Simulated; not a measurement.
# BiC2N2, PBE: a self-consistent calculation at fixed positions

Program: an electronic-structure code (development build), plane waves with its own PAW datasets. The system is an isolated atom, molecule or cluster in a periodic box.

## Input

Lengths are in Å, energies in eV and positions fractional. Keys for the starting density, mixing and convergence are left out.

```yaml
crystal:
  lattice:
    - [11.050973, 0.0, 0.0]
    - [0.0, 9.574422, 0.0]
    - [0.0, 0.0, 12.316147]
  atoms:
    - { symbol: Bi, position: [0.416768114, 0.612572933, 0.395098856], spin: 1.0 }
    - { symbol: C, position: [0.379127908, 0.603775811, 0.574364916] }
    - { symbol: "N", position: [0.358455102, 0.60571135, 0.672106423] }
    - { symbol: C, position: [0.562794605, 0.457300318, 0.348733673] }
    - { symbol: "N", position: [0.641544898, 0.387427067, 0.327893577] }
kpoints:
  mp_grid: { grid: [1, 1, 1], shift: [0.0, 0.0, 0.0] }
magnetization:
  spin_polarized: true
scf:
  occupations: { method: gaussian, width: 0.0101 }
hamiltonian:
  pseudopotentials: { kind: paw }
  xc: pbe
basis:
  ecutwfc: 420
```

## Result

- Free energy: -13661.4651 eV per cell, -2732.2930 eV per atom (its zero depends on the PAW datasets)
- Energy extrapolated to zero smearing: -13661.4651 eV per cell
- Valence electrons: 33
- k-points at the start of the run: 1
- Spin: collinear
- Total spin moment of the cell: about 1.0 μB

Electrons near each atom are the smooth valence density's integral over a sphere (radii in Å: Bi 1.40, C 1.06, N 1.02). The spheres may overlap, only waves up to 11 Å⁻¹ are summed, and the values aren't ionic charges. The spin moments are the program's own, from other spheres that don't overlap.

| Atom | Electrons | Spin moment, μB |
|---|---|---|
| Bi 1 | 12.76 | 0.13 |
| C 2 | 4.36 | -0.01 |
| N 3 | 5.03 | 0.04 |
| C 4 | 4.74 | -0.01 |
| N 5 | 5.29 | 0.02 |

Long-wave Fourier components of the smooth valence density, as its integral over the cell times exp(-iG·r), in electrons:

| h k l | d, Å | Re | Im |
|---|---|---|---|
| 0 0 1 | 12.316 | -21.4 | -9.92 |
| 1 0 0 | 11.051 | -24.6 | -8.01 |
| 0 1 0 | 9.574 | -24.6 | 9.87 |
| 1 0 1 | 8.225 | 21.3 | 15.2 |
| 1 0 -1 | 8.225 | 11.3 | -1.92 |
| 0 1 1 | 7.559 | 13.8 | -0.51 |
| 0 1 -1 | 7.559 | 18.0 | -15.5 |
| 1 1 0 | 7.236 | 29.2 | -2.21 |
| 1 -1 0 | 7.236 | 7.60 | 13.5 |
| 1 1 1 | 6.239 | -22.6 | -7.11 |
| 1 1 -1 | 6.239 | -15.4 | 10.4 |
| 1 -1 1 | 6.239 | -9.73 | -15.3 |
| 1 -1 -1 | 6.239 | -0.89 | -6.74 |
| 0 0 2 | 6.158 | -1.26 | 12.5 |

This state isn't known to be the ground state.
